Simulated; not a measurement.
# NPr, a composed functional: a self-consistent calculation at fixed positions

Program: an electronic-structure code (development build), plane waves with its own PAW datasets. The cell matches entry 1537954 of the Crystallography Open Database, at 1.144 times its volume per atom.

## Input

Lengths are in Å, energies in eV and positions fractional. Keys for the starting density, mixing and convergence are left out.

```yaml
crystal:
  lattice:
    - [0.0, 2.685145, 2.685145]
    - [2.685145, 0.0, 2.685145]
    - [2.685145, 2.685145, 0.0]
  atoms:
    - { symbol: "N", position: [0.0, 0.0, 0.0] }
    - { symbol: Pr, position: [0.5, 0.5, 0.5] }
kpoints:
  mp_grid: { grid: [6, 6, 6], shift: [0.0, 0.0, 0.0] }
magnetization:
  spin_polarized: false
scf:
  occupations: { method: fermi_dirac, width: 0.0459 }
  lower_state_search: "off"
hamiltonian:
  pseudopotentials: { kind: paw }
  xc: { exchange: slater, correlation: lyp }
basis:
  ecutwfc: 420
```

## Result

- Free energy: -7048.3348 eV per cell, -3524.1674 eV per atom (its zero depends on the PAW datasets)
- Energy extrapolated to zero smearing: -7048.2754 eV per cell
- Valence electrons: 18
- k-points at the start of the run: 16
- Spin: not polarised

Electrons near each atom are the smooth valence density's integral over a sphere (radii in Å: N 1.02, Pr 1.40). The spheres may overlap, only waves up to 11 Å⁻¹ are summed, and the values aren't ionic charges.

| Atom | Electrons |
|---|---|
| N 1 | 4.56 |
| Pr 2 | 10.31 |

Long-wave Fourier components of the smooth valence density, as its integral over the cell times exp(-iG·r), in electrons:

| h k l | d, Å | Re | Im |
|---|---|---|---|
| 0 0 1 | 3.100 | -2.29 | 0.00 |
| 0 1 0 | 3.100 | -2.29 | 0.00 |
| 1 0 0 | 3.100 | -2.29 | 0.00 |
| 1 1 1 | 3.100 | -2.29 | 0.00 |
| 0 1 1 | 2.685 | 7.73 | 0.00 |
| 1 0 1 | 2.685 | 7.73 | 0.00 |
| 1 1 0 | 2.685 | 7.73 | 0.00 |
| 0 1 -1 | 1.899 | 3.74 | 0.00 |
| 1 0 -1 | 1.899 | 3.74 | 0.00 |
| 1 1 2 | 1.899 | 3.74 | 0.00 |
| 1 2 1 | 1.899 | 3.74 | 0.00 |
| 1 -1 0 | 1.899 | 3.74 | 0.00 |
| 2 1 1 | 1.899 | 3.74 | 0.00 |
| 0 1 2 | 1.619 | 0.21 | 0.00 |

This state isn't known to be the ground state.
